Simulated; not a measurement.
# LaN2, PBE: a self-consistent calculation at fixed positions

Program: an electronic-structure code (development build), plane waves with its own PAW datasets. The cell is a known structure type with other elements put in, then strained and with its atoms displaced. It was generated, and needn't be a real material.

## Input

Lengths are in Å, energies in eV and positions fractional. Keys for the starting density, mixing and convergence are left out.

```yaml
crystal:
  lattice:
    - [-0.087049, 3.774199, -0.016549]
    - [3.683917, -0.087049, 0.007872]
    - [1.791947, 1.857212, -3.148132]
  atoms:
    - { symbol: La, position: [0.993157, 0.992393, 0.016745] }
    - { symbol: "N", position: [0.409347, 0.39567, 0.192271] }
    - { symbol: "N", position: [0.606721, 0.591037, 0.796658] }
kpoints:
  mp_grid: { grid: [6, 6, 6], shift: [0.0, 0.0, 0.0] }
magnetization:
  spin_polarized: false
scf:
  occupations: { method: fermi_dirac }
  lower_state_search: "off"
hamiltonian:
  pseudopotentials: { kind: paw }
  xc: pbe
basis:
  ecutwfc: 420
```

## Result

- Free energy: -7020.4413 eV per cell, -2340.1471 eV per atom (its zero depends on the PAW datasets)
- Energy extrapolated to zero smearing: -7020.4068 eV per cell
- Valence electrons: 21
- k-points at the start of the run: 112
- Spin: not polarised

Electrons near each atom are the smooth valence density's integral over a sphere (radii in Å: La 1.40, N 1.02). The spheres may overlap, only waves up to 11 Å⁻¹ are summed, and the values aren't ionic charges.

| Atom | Electrons |
|---|---|
| La 1 | 8.31 |
| N 2 | 5.42 |
| N 3 | 5.42 |

Long-wave Fourier components of the smooth valence density, as its integral over the cell times exp(-iG·r), in electrons:

| h k l | d, Å | Re | Im |
|---|---|---|---|
| 1 0 1 | 3.246 | -1.14 | -0.20 |
| 1 0 0 | 3.222 | -1.16 | 0.49 |
| 0 1 0 | 3.182 | -1.22 | -0.03 |
| 0 1 1 | 3.171 | -1.15 | -0.69 |
| 0 0 1 | 3.144 | 6.17 | -0.39 |
| 1 -1 0 | 2.698 | 9.46 | -0.58 |
| 1 1 1 | 2.575 | 8.81 | 0.11 |
| 1 -1 1 | 2.056 | 2.93 | -0.25 |
| 1 -1 -1 | 2.038 | 2.81 | -0.01 |
| 1 1 2 | 1.995 | 2.62 | -0.09 |
| 1 1 0 | 1.989 | 2.68 | 0.11 |
| 2 0 1 | 1.885 | 4.65 | -0.26 |
| 0 2 1 | 1.841 | 4.35 | 0.40 |
| 1 0 2 | 1.839 | 2.19 | -0.13 |

This state isn't known to be the ground state.
